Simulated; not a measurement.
# Se4Na6Au2, r2SCAN: a self-consistent calculation at fixed positions

Program: an electronic-structure code (development build), plane waves with its own PAW datasets. The cell is a known structure type with other elements put in, then strained and with its atoms displaced. It was generated, and needn't be a real material.

## Input

Lengths are in Å, energies in eV and positions fractional. Keys for the starting density, mixing and convergence are left out.

```yaml
crystal:
  lattice:
    - [3.852524, 2.238256, 5.620597]
    - [-4.021277, 2.308268, 5.708614]
    - [-0.023744, -4.514158, 5.651789]
  atoms:
    - { symbol: Se, position: [0.13811, 0.178547, 0.142905] }
    - { symbol: Se, position: [0.359346, 0.375102, 0.346399] }
    - { symbol: Se, position: [0.832654, 0.860842, 0.864861] }
    - { symbol: Se, position: [0.60582, 0.652301, 0.650313] }
    - { symbol: Na, position: [0.995845, 0.527849, 0.257797] }
    - { symbol: Na, position: [0.212995, 0.974992, 0.579868] }
    - { symbol: Na, position: [0.557977, 0.244425, 0.961952] }
    - { symbol: Na, position: [0.067484, 0.452903, 0.75729] }
    - { symbol: Na, position: [0.73206, 0.011225, 0.474414] }
    - { symbol: Na, position: [0.48813, 0.75889, 0.009767] }
    - { symbol: Au, position: [0.020341, 0.975538, 0.000886] }
    - { symbol: Au, position: [0.462801, 0.461009, 0.520602] }
kpoints:
  mp_grid: { grid: [3, 3, 3], shift: [0.0, 0.0, 0.0] }
magnetization:
  spin_polarized: false
scf:
  occupations: { method: fermi_dirac }
  lower_state_search: "off"
hamiltonian:
  pseudopotentials: { kind: paw }
  xc: r2scan
basis:
  ecutwfc: 500
```

## Result

- Free energy: -57181.3055 eV per cell, -4765.1088 eV per atom (its zero depends on the PAW datasets)
- Energy extrapolated to zero smearing: -57181.3055 eV per cell
- Valence electrons: 156
- k-points at the start of the run: 14
- Spin: not polarised

Electrons near each atom are the smooth valence density's integral over a sphere (radii in Å: Se 1.40, Na 1.40, Au 1.40). The spheres may overlap, only waves up to 11 Å⁻¹ are summed, and the values aren't ionic charges.

| Atom | Electrons |
|---|---|
| Se 1 | 15.03 |
| Se 2 | 15.64 |
| Se 3 | 15.14 |
| Se 4 | 15.08 |
| Na 5 | 8.35 |
| Na 6 | 8.28 |
| Na 7 | 8.28 |
| Na 8 | 8.33 |
| Na 9 | 8.26 |
| Na 10 | 8.36 |
| Au 11 | 17.85 |
| Au 12 | 18.21 |

Long-wave Fourier components of the smooth valence density, as its integral over the cell times exp(-iG·r), in electrons:

| h k l | d, Å | Re | Im |
|---|---|---|---|
| 0 1 0 | 6.410 | -1.65 | -2.10 |
| 0 0 1 | 6.294 | 2.89 | 5.53 |
| 1 0 0 | 6.241 | -2.98 | -7.47 |
| 1 1 1 | 5.659 | 1.32 | -2.84 |
| 0 1 1 | 5.333 | 8.08 | 8.19 |
| 1 1 0 | 5.310 | 7.43 | 10.4 |
| 1 0 1 | 5.282 | 12.2 | -1.49 |
| 0 1 -1 | 3.953 | 59.8 | -0.48 |
| 1 -1 0 | 3.936 | 60.2 | 10.0 |
| 1 0 -1 | 3.893 | 55.2 | 10.5 |
| 1 2 1 | 3.645 | -5.99 | 14.2 |
| 1 1 2 | 3.593 | -10.9 | 1.31 |
| 2 1 1 | 3.566 | -10.7 | 6.73 |
| 1 -1 1 | 3.349 | -2.18 | -0.21 |

This state isn't known to be the ground state.
